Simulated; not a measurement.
# Br7ClPdP2, a composed functional: a self-consistent calculation at fixed positions

Program: an electronic-structure code (development build), plane waves with its own PAW datasets. The cell is a crystal's, with a point defect. It was generated, and needn't be a real material.

## Input

Lengths are in Å, energies in eV and positions fractional. Keys for the starting density, mixing and convergence are left out.

```yaml
crystal:
  lattice:
    - [6.356725, 3.961708, 0.012286]
    - [6.549578, -4.264264, 0.152548]
    - [0.479228, 0.111499, -7.07852]
  atoms:
    - { symbol: Br, position: [0.339218, 0.911528, 0.860853] }
    - { symbol: Br, position: [0.091099, 0.679346, 0.141382] }
    - { symbol: Br, position: [0.666677, 0.084459, 0.131564] }
    - { symbol: Cl, position: [0.89399, 0.323882, 0.856469] }
    - { symbol: Br, position: [0.378569, 0.404903, 0.719589] }
    - { symbol: Br, position: [0.599531, 0.641645, 0.305771] }
    - { symbol: Pd, position: [0.975332, 0.01062, 0.978799] }
    - { symbol: Br, position: [0.180724, 0.174477, 0.343441] }
    - { symbol: Br, position: [0.853041, 0.835467, 0.630302] }
    - { symbol: P, position: [0.21754, 0.181742, 0.688784] }
    - { symbol: P, position: [0.803393, 0.786316, 0.323398] }
kpoints:
  mp_grid: { grid: [3, 3, 3], shift: [0.5, 0.5, 0.0] }
magnetization:
  spin_polarized: false
scf:
  occupations: { method: fermi_dirac, width: 0.0694 }
  lower_state_search: "off"
hamiltonian:
  pseudopotentials: { kind: paw }
  xc: { exchange: r2scan, correlation: pbe }
total_charge: -1
basis:
  ecutwfc: 500
```

## Result

- Free energy: -29132.0291 eV per cell, -2648.3663 eV per atom (its zero depends on the PAW datasets)
- Energy extrapolated to zero smearing: -29131.9807 eV per cell
- Valence electrons: 85
- k-points at the start of the run: 14
- Spin: not polarised

Electrons near each atom are the smooth valence density's integral over a sphere (radii in Å: Br 1.40, Cl 1.28, Pd 1.40, P 1.39). The spheres may overlap, only waves up to 11 Å⁻¹ are summed, and the values aren't ionic charges.

| Atom | Electrons |
|---|---|
| Br 1 | 6.20 |
| Br 2 | 6.21 |
| Br 3 | 6.25 |
| Cl 4 | 6.23 |
| Br 5 | 6.05 |
| Br 6 | 6.17 |
| Pd 7 | 17.35 |
| Br 8 | 6.07 |
| Br 9 | 6.16 |
| P 10 | 4.18 |
| P 11 | 4.55 |

Long-wave Fourier components of the smooth valence density, as its integral over the cell times exp(-iG·r), in electrons:

| h k l | d, Å | Re | Im |
|---|---|---|---|
| 0 1 0 | 7.085 | 20.9 | 0.10 |
| 0 0 1 | 7.081 | 17.9 | 2.32 |
| 1 0 0 | 6.777 | 18.9 | 1.92 |
| 1 1 0 | 6.438 | 7.64 | 1.82 |
| 1 0 1 | 5.043 | 21.4 | 4.48 |
| 0 1 1 | 5.013 | 24.5 | -1.66 |
| 0 1 -1 | 5.004 | 7.26 | -3.93 |
| 1 1 1 | 4.902 | 22.9 | 5.46 |
| 1 0 -1 | 4.762 | 8.51 | -0.01 |
| 1 1 -1 | 4.636 | 18.1 | -3.11 |
| 1 -1 0 | 4.108 | 20.5 | 3.51 |
| 1 2 0 | 3.883 | 2.27 | -0.02 |
| 2 1 0 | 3.730 | 5.39 | 5.41 |
| 1 -1 1 | 3.607 | -4.49 | 3.91 |

This state isn't known to be the ground state.
